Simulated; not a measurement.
# Ba2ReMoO6, PBE: a self-consistent calculation at fixed positions

Program: an electronic-structure code (development build), plane waves with its own PAW datasets. The cell is disordered. It was generated, and needn't be a real material.

## Input

Lengths are in Å, energies in eV and positions fractional. Keys for the starting density, mixing and convergence are left out.

```yaml
crystal:
  lattice:
    - [5.617822, 0.409408, 0.161056]
    - [-0.996948, 5.284323, 0.324765]
    - [-0.204301, -0.129645, 4.93597]
  atoms:
    - { symbol: Ba, position: [0.965989, 0.934254, 0.937279] }
    - { symbol: Ba, position: [0.054616, 0.459211, 0.497209] }
    - { symbol: Re, position: [0.418975, 0.287869, 0.063768] }
    - { symbol: Mo, position: [0.542413, 0.794388, 0.546399] }
    - { symbol: O, position: [0.64315, 0.625245, 0.17215] }
    - { symbol: O, position: [0.920416, 0.901912, 0.438467] }
    - { symbol: O, position: [0.603531, 0.397535, 0.609734] }
    - { symbol: O, position: [0.362592, 0.138886, 0.558144] }
    - { symbol: O, position: [0.214185, 0.918356, 0.372977] }
    - { symbol: O, position: [0.484306, 0.875008, 0.030693] }
kpoints:
  mp_grid: { grid: [3, 4, 4], shift: [0.0, 0.5, 0.5] }
magnetization:
  spin_polarized: false
scf:
  occupations: { method: fermi_dirac }
  lower_state_search: "off"
hamiltonian:
  pseudopotentials: { kind: paw }
  xc: pbe
basis:
  ecutwfc: 420
```

## Result

- Free energy: -31114.2315 eV per cell, -3111.4231 eV per atom (its zero depends on the PAW datasets)
- Energy extrapolated to zero smearing: -31114.1065 eV per cell
- Valence electrons: 85
- k-points at the start of the run: 24
- Spin: not polarised

Electrons near each atom are the smooth valence density's integral over a sphere (radii in Å: Ba 1.40, Re 1.40, Mo 1.40, O 0.95). The spheres may overlap, only waves up to 11 Å⁻¹ are summed, and the values aren't ionic charges.

| Atom | Electrons |
|---|---|
| Ba 1 | 7.55 |
| Ba 2 | 7.51 |
| Re 3 | 13.19 |
| Mo 4 | 12.45 |
| O 5 | 5.55 |
| O 6 | 5.65 |
| O 7 | 5.50 |
| O 8 | 5.52 |
| O 9 | 5.60 |
| O 10 | 5.49 |

Long-wave Fourier components of the smooth valence density, as its integral over the cell times exp(-iG·r), in electrons:

| h k l | d, Å | Re | Im |
|---|---|---|---|
| 1 0 0 | 5.600 | -19.1 | -3.59 |
| 0 1 0 | 5.349 | 8.17 | 6.17 |
| 0 0 1 | 4.937 | -10.1 | -5.42 |
| 1 -1 0 | 4.102 | 15.1 | -8.49 |
| 1 0 -1 | 3.722 | -1.95 | -0.85 |
| 0 1 1 | 3.704 | 2.11 | -7.97 |
| 1 0 1 | 3.685 | -7.49 | -0.68 |
| 1 1 0 | 3.670 | -6.41 | -2.85 |
| 0 1 -1 | 3.557 | -3.62 | -7.45 |
| 1 -1 -1 | 3.217 | 9.27 | 1.01 |
| 1 -1 1 | 3.097 | 2.22 | -6.44 |
| 1 1 1 | 2.976 | 0.24 | 8.27 |
| 1 1 -1 | 2.916 | 2.31 | 7.64 |
| 2 0 0 | 2.800 | 16.9 | 0.63 |

This state isn't known to be the ground state.
